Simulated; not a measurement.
# Ti2Ge2Dy2, PBE: a self-consistent calculation at fixed positions

Program: an electronic-structure code (development build), plane waves with its own PAW datasets. The cell is strained, with displaced atoms. It was generated, and needn't be a real material.

## Input

Lengths are in Å, energies in eV and positions fractional. Keys for the starting density, mixing and convergence are left out.

```yaml
crystal:
  lattice:
    - [3.895944, -0.081767, -0.035499]
    - [-0.081767, 4.080658, -0.065223]
    - [-0.066933, -0.122977, 7.578551]
  atoms:
    - { symbol: Ti, position: [0.773321, 0.251874, 0.999576] }
    - { symbol: Ti, position: [0.289119, 0.739875, 0.03149] }
    - { symbol: Ge, position: [0.278364, 0.226287, 0.248536] }
    - { symbol: Ge, position: [0.711541, 0.766239, 0.751345] }
    - { symbol: Dy, position: [0.268385, 0.256507, 0.639115] }
    - { symbol: Dy, position: [0.744003, 0.811033, 0.352589] }
kpoints:
  mp_grid: { grid: [5, 5, 3], shift: [0.5, 0.0, 0.0] }
magnetization:
  spin_polarized: false
scf:
  occupations: { method: fermi_dirac }
  lower_state_search: "off"
hamiltonian:
  pseudopotentials: { kind: paw }
  xc: pbe
basis:
  ecutwfc: 420
```

## Result

- Free energy: -34795.8541 eV per cell, -5799.3090 eV per atom (its zero depends on the PAW datasets)
- Energy extrapolated to zero smearing: -34795.0795 eV per cell
- Valence electrons: 92
- k-points at the start of the run: 38
- Spin: not polarised

Electrons near each atom are the smooth valence density's integral over a sphere (radii in Å: Ti 1.40, Ge 1.40, Dy 1.40). The spheres may overlap, only waves up to 11 Å⁻¹ are summed, and the values aren't ionic charges.

| Atom | Electrons |
|---|---|
| Ti 1 | 10.91 |
| Ti 2 | 10.99 |
| Ge 3 | 13.36 |
| Ge 4 | 13.18 |
| Dy 5 | 17.99 |
| Dy 6 | 18.08 |

Long-wave Fourier components of the smooth valence density, as its integral over the cell times exp(-iG·r), in electrons:

| h k l | d, Å | Re | Im |
|---|---|---|---|
| 0 0 1 | 7.575 | -0.78 | -2.73 |
| 0 1 0 | 4.076 | 7.26 | -1.02 |
| 1 0 0 | 3.893 | -7.83 | 0.12 |
| 0 0 2 | 3.787 | -12.2 | -3.67 |
| 0 1 -1 | 3.640 | -5.36 | 6.19 |
| 0 1 1 | 3.542 | -1.53 | -4.09 |
| 1 0 -1 | 3.489 | 0.93 | 1.92 |
| 1 0 1 | 3.436 | 0.17 | -0.26 |
| 1 -1 0 | 2.876 | 27.7 | 7.32 |
| 0 1 -2 | 2.821 | 16.2 | -6.59 |
| 1 1 0 | 2.759 | -28.0 | 2.55 |
| 1 0 -2 | 2.741 | 29.3 | -1.97 |
| 0 1 2 | 2.730 | -23.6 | 3.36 |
| 1 -1 1 | 2.696 | -27.7 | 2.19 |

This state isn't known to be the ground state.
